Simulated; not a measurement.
# P12N20, PBEsol: a self-consistent calculation at fixed positions

Program: an electronic-structure code (development build), plane waves with its own PAW datasets. The cell is a slab in vacuum. It was generated, and needn't be a real material.

## Input

Lengths are in Å, energies in eV and positions fractional. Keys for the starting density, mixing and convergence are left out.

```yaml
crystal:
  lattice:
    - [5.136797, 0.0, 0.0]
    - [-1.751666, -8.791086, 0.0]
    - [0.0, 0.0, 25.90407888]
  atoms:
    - { symbol: P, position: [0.73202, 0.096298, 0.43533789] }
    - { symbol: P, position: [0.113877, 0.243807, 0.61610773] }
    - { symbol: P, position: [0.231744, 0.596843, 0.43707467] }
    - { symbol: P, position: [0.575067, 0.742665, 0.61993142] }
    - { symbol: P, position: [0.04477, 0.697194, 0.32813365] }
    - { symbol: P, position: [0.422648, 0.846028, 0.51644455] }
    - { symbol: P, position: [0.297662, 0.26961, 0.40758998] }
    - { symbol: P, position: [0.667887, 0.411372, 0.58596689] }
    - { symbol: P, position: [0.529879, 0.824128, 0.35369523] }
    - { symbol: P, position: [0.905189, 0.986288, 0.54144766] }
    - { symbol: P, position: [0.659998, 0.417518, 0.46502227] }
    - { symbol: P, position: [0.026856, 0.577973, 0.64328939] }
    - { symbol: "N", position: [0.789885, 0.745819, 0.34742241] }
    - { symbol: "N", position: [0.157069, 0.907115, 0.526886] }
    - { symbol: "N", position: [0.299941, 0.253806, 0.34745094] }
    - { symbol: "N", position: [0.654727, 0.396908, 0.5274557] }
    - { symbol: "N", position: [0.366619, 0.692895, 0.49044812] }
    - { symbol: "N", position: [0.71348, 0.829515, 0.67186635] }
    - { symbol: "N", position: [0.060903, 0.13837, 0.42961834] }
    - { symbol: "N", position: [0.407292, 0.288228, 0.61127517] }
    - { symbol: "N", position: [0.558196, 0.980537, 0.38884932] }
    - { symbol: "N", position: [0.899097, 0.142877, 0.57186428] }
    - { symbol: "N", position: [0.903532, 0.529245, 0.43595773] }
    - { symbol: "N", position: [0.266456, 0.67585, 0.61724196] }
    - { symbol: "N", position: [0.695152, 0.985687, 0.48911939] }
    - { symbol: "N", position: [0.034362, 0.142137, 0.66916046] }
    - { symbol: "N", position: [0.353614, 0.447169, 0.43501975] }
    - { symbol: "N", position: [0.729802, 0.599239, 0.61445394] }
    - { symbol: "N", position: [0.269846, 0.705145, 0.38608378] }
    - { symbol: "N", position: [0.634816, 0.850689, 0.56477018] }
    - { symbol: "N", position: [0.605959, 0.244271, 0.43549436] }
    - { symbol: "N", position: [0.968561, 0.395541, 0.61504958] }
kpoints:
  mp_grid: { grid: [4, 2, 1], shift: [0.0, 0.5, 0.0] }
magnetization:
  spin_polarized: false
scf:
  occupations: { method: gaussian, width: 0.1101 }
  lower_state_search: "off"
hamiltonian:
  pseudopotentials: { kind: paw }
  xc: pbesol
efield:
  axis: 3
  dipole_correction: true
  amplitude: -0.267
basis:
  ecutwfc: 420
```

## Result

- Free energy: -16442.2382 eV per cell, -513.8199 eV per atom (its zero depends on the PAW datasets)
- Energy extrapolated to zero smearing: -16442.1504 eV per cell
- Valence electrons: 160
- k-points at the start of the run: 4
- Spin: not polarised

Electrons near each atom are the smooth valence density's integral over a sphere (radii in Å: P 1.39, N 1.02). The spheres may overlap, only waves up to 11 Å⁻¹ are summed, and the values aren't ionic charges.

| Atom | Electrons |
|---|---|
| P 1 | 7.21 |
| P 2 | 7.81 |
| P 3 | 7.43 |
| P 4 | 7.53 |
| P 5 | 5.44 |
| P 6 | 7.73 |
| P 7 | 7.34 |
| P 8 | 7.10 |
| P 9 | 6.31 |
| P 10 | 7.05 |
| P 11 | 7.01 |
| P 12 | 6.49 |
| N 13 | 5.28 |
| N 14 | 5.27 |
| N 15 | 4.76 |
| N 16 | 5.37 |
| N 17 | 5.33 |
| N 18 | 4.63 |
| N 19 | 5.17 |
| N 20 | 5.33 |
| N 21 | 5.07 |
| N 22 | 5.13 |
| N 23 | 5.20 |
| N 24 | 5.41 |
| N 25 | 5.27 |
| N 26 | 4.56 |
| N 27 | 5.40 |
| N 28 | 5.32 |
| N 29 | 5.27 |
| N 30 | 5.38 |
| N 31 | 5.44 |
| N 32 | 5.31 |

Long-wave Fourier components of the smooth valence density, as its integral over the cell times exp(-iG·r), in electrons:

| h k l | d, Å | Re | Im |
|---|---|---|---|
| 0 0 1 | 25.904 | -127 | 3.50 |
| 0 0 2 | 12.952 | 53.2 | -3.62 |
| 0 1 0 | 8.791 | -3.56 | 5.93 |
| 0 0 3 | 8.635 | 12.6 | -0.46 |
| 0 1 1 | 8.325 | 5.07 | -4.56 |
| 0 1 -1 | 8.325 | 0.01 | 0.83 |
| 0 1 2 | 7.274 | 0.31 | -1.26 |
| 0 1 -2 | 7.274 | 1.38 | -9.52 |
| 0 0 4 | 6.476 | -37.0 | 6.46 |
| 0 1 3 | 6.160 | -12.1 | 4.99 |
| 0 1 -3 | 6.160 | -0.79 | 8.30 |
| 0 1 4 | 5.214 | 23.3 | -5.19 |
| 0 1 -4 | 5.214 | 0.51 | 7.89 |
| 0 0 5 | 5.181 | 24.9 | -10.8 |

This state isn't known to be the ground state.
